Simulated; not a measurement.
# Ge2Cl10, RPBE: a self-consistent calculation at fixed positions

Program: an electronic-structure code (development build), plane waves with its own PAW datasets. The cell is a known structure type with other elements put in, at an estimated volume. It was generated, and needn't be a real material.

## Input

Lengths are in Å, energies in eV and positions fractional. Keys for the starting density, mixing and convergence are left out.

```yaml
crystal:
  lattice:
    - [7.19752, 0.0, 0.0]
    - [-3.59876, 6.233236, 0.0]
    - [0.0, 0.0, 7.707843]
  atoms:
    - { symbol: Ge, position: [0.6667, 0.3333, 0.75] }
    - { symbol: Ge, position: [0.3334, 0.6667, 0.25] }
    - { symbol: Cl, position: [0.84346, 0.68692, 0.75] }
    - { symbol: Cl, position: [0.15654, 0.84346, 0.25] }
    - { symbol: Cl, position: [0.31308, 0.15654, 0.75] }
    - { symbol: Cl, position: [0.15654, 0.31308, 0.25] }
    - { symbol: Cl, position: [0.84346, 0.15654, 0.75] }
    - { symbol: Cl, position: [0.68692, 0.84346, 0.25] }
    - { symbol: Cl, position: [0.6667, 0.3333, 0.4561] }
    - { symbol: Cl, position: [0.3334, 0.6667, 0.9561] }
    - { symbol: Cl, position: [0.6667, 0.3333, 0.0439] }
    - { symbol: Cl, position: [0.3333, 0.6666, 0.5439] }
kpoints:
  mp_grid: { grid: [3, 3, 3], shift: [0.0, 0.0, 0.5] }
magnetization:
  spin_polarized: false
scf:
  occupations: { method: cold, width: 0.2689 }
  lower_state_search: "off"
hamiltonian:
  pseudopotentials: { kind: paw }
  xc: rpbe
basis:
  ecutwfc: 420
```

## Result

- Free energy: -19439.7468 eV per cell, -1619.9789 eV per atom (its zero depends on the PAW datasets)
- Energy extrapolated to zero smearing: -19439.8174 eV per cell
- Valence electrons: 98
- k-points at the start of the run: 14
- Spin: not polarised

Electrons near each atom are the smooth valence density's integral over a sphere (radii in Å: Ge 1.40, Cl 1.28). The spheres may overlap, only waves up to 11 Å⁻¹ are summed, and the values aren't ionic charges.

| Atom | Electrons |
|---|---|
| Ge 1 | 13.34 |
| Ge 2 | 13.34 |
| Cl 3 | 6.18 |
| Cl 4 | 6.18 |
| Cl 5 | 6.18 |
| Cl 6 | 6.18 |
| Cl 7 | 6.18 |
| Cl 8 | 6.18 |
| Cl 9 | 6.14 |
| Cl 10 | 6.14 |
| Cl 11 | 6.14 |
| Cl 12 | 6.14 |

Long-wave Fourier components of the smooth valence density, as its integral over the cell times exp(-iG·r), in electrons:

| h k l | d, Å | Re | Im |
|---|---|---|---|
| 0 1 0 | 6.233 | -15.7 | 0.00 |
| 1 0 0 | 6.233 | -15.8 | 0.01 |
| 1 -1 0 | 6.233 | -15.8 | 0.01 |
| 0 1 1 | 4.847 | 23.0 | 0.00 |
| 0 1 -1 | 4.847 | -23.0 | 0.00 |
| 1 0 1 | 4.847 | -23.0 | 0.01 |
| 1 0 -1 | 4.847 | 23.0 | 0.00 |
| 1 -1 1 | 4.847 | 23.0 | 0.00 |
| 1 -1 -1 | 4.847 | -23.0 | 0.00 |
| 0 0 2 | 3.854 | -32.9 | 0.00 |
| 1 1 0 | 3.599 | 29.3 | -0.01 |
| 1 -2 0 | 3.599 | 29.3 | -0.01 |
| 2 -1 0 | 3.599 | 29.3 | -0.02 |
| 0 1 2 | 3.278 | -2.19 | 0.00 |

This state isn't known to be the ground state.
